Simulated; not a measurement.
# GaSe2, r2SCANh: a self-consistent calculation at fixed positions

Program: an electronic-structure code (development build), plane waves with its own PAW datasets. The cell is a known structure type with other elements put in, then strained and with its atoms displaced. It was generated, and needn't be a real material.

## Input

Lengths are in Å, energies in eV and positions fractional. Keys for the starting density, mixing and convergence are left out.

```yaml
crystal:
  lattice:
    - [3.54406, -0.003046, 0.000459]
    - [-1.774668, 3.075171, -0.002358]
    - [0.000701, -0.003753, 5.415607]
  atoms:
    - { symbol: Ga, position: [0.990078, 0.940053, 0.019076] }
    - { symbol: Se, position: [0.690951, 0.310748, 0.269605] }
    - { symbol: Se, position: [0.354784, 0.622326, 0.726787] }
kpoints:
  mp_grid: { grid: [4, 4, 2], shift: [0, 0, 0] }
magnetization:
  spin_polarized: false
scf:
  occupations: { method: cold, width: 0.1553 }
hamiltonian:
  pseudopotentials: { kind: paw }
  xc: r2scanh
basis:
  ecutwfc: 500
```

## Result

The hybrid ran on the mesh above. Its free energy and density were then corrected to a 6×6×4 mesh, by adding the change that an r2SCAN run showed between the two meshes.

- Free energy: -14745.9018 eV per cell, -4915.3006 eV per atom (its zero depends on the PAW datasets)
- Valence electrons: 45
- k-points at the start of the run: 20
- Spin: not polarised

Electrons near each atom are the smooth valence density's integral over a sphere (radii in Å: Ga 1.40, Se 1.40). The spheres may overlap, only waves up to 11 Å⁻¹ are summed, and the values aren't ionic charges.

| Atom | Electrons |
|---|---|
| Ga 1 | 12.23 |
| Se 2 | 15.12 |
| Se 3 | 15.01 |

Long-wave Fourier components of the smooth valence density, as its integral over the cell times exp(-iG·r), in electrons:

| h k l | d, Å | Re | Im |
|---|---|---|---|
| 0 0 1 | 5.416 | 7.48 | -1.38 |
| 0 1 0 | 3.074 | -3.53 | 0.78 |
| 1 -1 0 | 3.073 | -0.56 | 0.58 |
| 1 0 0 | 3.068 | -1.60 | 2.15 |
| 0 0 2 | 2.708 | -11.3 | -2.48 |
| 0 1 -1 | 2.675 | 25.1 | 7.59 |
| 1 -1 1 | 2.674 | -7.97 | 2.03 |
| 0 1 1 | 2.671 | -6.49 | -1.14 |
| 1 -1 -1 | 2.671 | 26.0 | -8.42 |
| 1 0 -1 | 2.670 | -7.49 | 4.02 |
| 1 0 1 | 2.669 | 26.9 | -2.92 |
| 0 1 -2 | 2.033 | 10.7 | 5.04 |
| 1 -1 2 | 2.032 | 15.9 | -7.12 |
| 1 0 -2 | 2.031 | 17.6 | 0.27 |

This state isn't known to be the ground state.
